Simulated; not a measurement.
# MnO, PBE: a self-consistent calculation at fixed positions

Program: an electronic-structure code (development build), plane waves with its own PAW datasets. The cell is disordered. It was generated, and needn't be a real material.

## Input

Lengths are in Å, energies in eV and positions fractional. Keys for the starting density, mixing and convergence are left out.

```yaml
crystal:
  lattice:
    - [3.130706, 0.195697, -0.376768]
    - [-0.468174, 2.919471, 0.433355]
    - [-0.376383, -0.211534, 2.520056]
  atoms:
    - { symbol: Mn, position: [0.225885, 0.211286, 0.246873] }
    - { symbol: O, position: [0.832738, 0.639167, 0.595621] }
kpoints:
  mp_grid: { grid: [6, 6, 7], shift: [0.0, 0.5, 0.5] }
magnetization:
  spin_polarized: false
scf:
  occupations: { method: fermi_dirac }
  lower_state_search: "off"
hamiltonian:
  pseudopotentials: { kind: paw }
  xc: pbe
basis:
  ecutwfc: 420
```

## Result

- Free energy: -4463.6090 eV per cell, -2231.8045 eV per atom (its zero depends on the PAW datasets)
- Energy extrapolated to zero smearing: -4463.5340 eV per cell
- Valence electrons: 21
- k-points at the start of the run: 126
- Spin: not polarised

Electrons near each atom are the smooth valence density's integral over a sphere (radii in Å: Mn 1.40, O 0.95). The spheres may overlap, only waves up to 11 Å⁻¹ are summed, and the values aren't ionic charges.

| Atom | Electrons |
|---|---|
| Mn 1 | 14.21 |
| O 2 | 5.49 |

Long-wave Fourier components of the smooth valence density, as its integral over the cell times exp(-iG·r), in electrons:

| h k l | d, Å | Re | Im |
|---|---|---|---|
| 1 0 0 | 3.030 | 3.77 | -6.45 |
| 0 1 0 | 2.965 | -0.35 | -6.63 |
| 0 0 1 | 2.459 | -2.91 | -6.83 |
| 1 -1 0 | 2.225 | 9.51 | -3.94 |
| 1 0 -1 | 2.213 | 8.42 | -2.22 |
| 1 1 0 | 2.027 | -10.0 | -3.47 |
| 0 1 1 | 1.948 | -6.77 | -4.69 |
| 1 -1 -1 | 1.885 | -1.45 | 8.53 |
| 0 1 -1 | 1.841 | 9.19 | 0.81 |
| 1 0 1 | 1.704 | -8.23 | -2.07 |
| 1 1 -1 | 1.680 | 3.80 | -4.17 |
| 2 0 0 | 1.515 | -6.05 | -0.07 |
| 1 -1 1 | 1.485 | 0.02 | -3.48 |
| 0 2 0 | 1.482 | -4.93 | -4.12 |

This state isn't known to be the ground state.
